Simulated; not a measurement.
# BiP, a composed functional: a self-consistent calculation at fixed positions

Program: an electronic-structure code (development build), plane waves with its own PAW datasets. The cell is a known structure type with other elements put in, at an estimated volume. It was generated, and needn't be a real material.

## Input

Lengths are in Å, energies in eV and positions fractional. Keys for the starting density, mixing and convergence are left out.

```yaml
crystal:
  lattice:
    - [4.397505, 0.0, 0.0]
    - [0.0, 4.397505, 0.0]
    - [0.0, 0.0, 4.397505]
  atoms:
    - { symbol: Bi, position: [0.0, 0.0, 0.0] }
    - { symbol: P, position: [0.5, 0.5, 0.5] }
kpoints:
  mp_grid: { grid: [4, 4, 4], shift: [0.0, 0.0, 0.0] }
magnetization:
  spin_polarized: false
scf:
  occupations: { method: fermi_dirac, width: 0.0499 }
  lower_state_search: "off"
hamiltonian:
  pseudopotentials: { kind: paw }
  xc: { exchange: rpw86, correlation: pbe }
basis:
  ecutwfc: 420
```

## Result

- Free energy: -13248.0929 eV per cell, -6624.0465 eV per atom (its zero depends on the PAW datasets)
- Energy extrapolated to zero smearing: -13248.0850 eV per cell
- Valence electrons: 20
- k-points at the start of the run: 10
- Spin: not polarised

Electrons near each atom are the smooth valence density's integral over a sphere (radii in Å: Bi 1.40, P 1.39). The spheres may overlap, only waves up to 11 Å⁻¹ are summed, and the values aren't ionic charges.

| Atom | Electrons |
|---|---|
| Bi 1 | 12.48 |
| P 2 | 3.75 |

Long-wave Fourier components of the smooth valence density, as its integral over the cell times exp(-iG·r), in electrons:

| h k l | d, Å | Re | Im |
|---|---|---|---|
| 0 0 1 | 4.397 | 7.57 | 0.00 |
| 0 1 0 | 4.397 | 7.57 | 0.00 |
| 1 0 0 | 4.397 | 7.57 | 0.00 |
| 0 1 1 | 3.110 | 9.85 | 0.00 |
| 0 1 -1 | 3.110 | 9.85 | 0.00 |
| 1 0 1 | 3.110 | 9.85 | 0.00 |
| 1 0 -1 | 3.110 | 9.85 | 0.00 |
| 1 1 0 | 3.110 | 9.85 | 0.00 |
| 1 -1 0 | 3.110 | 9.85 | 0.00 |
| 1 1 1 | 2.539 | 5.44 | 0.00 |
| 1 1 -1 | 2.539 | 5.44 | 0.00 |
| 1 -1 1 | 2.539 | 5.44 | 0.00 |
| 1 -1 -1 | 2.539 | 5.44 | 0.00 |
| 0 0 2 | 2.199 | 5.75 | 0.00 |

This state isn't known to be the ground state.
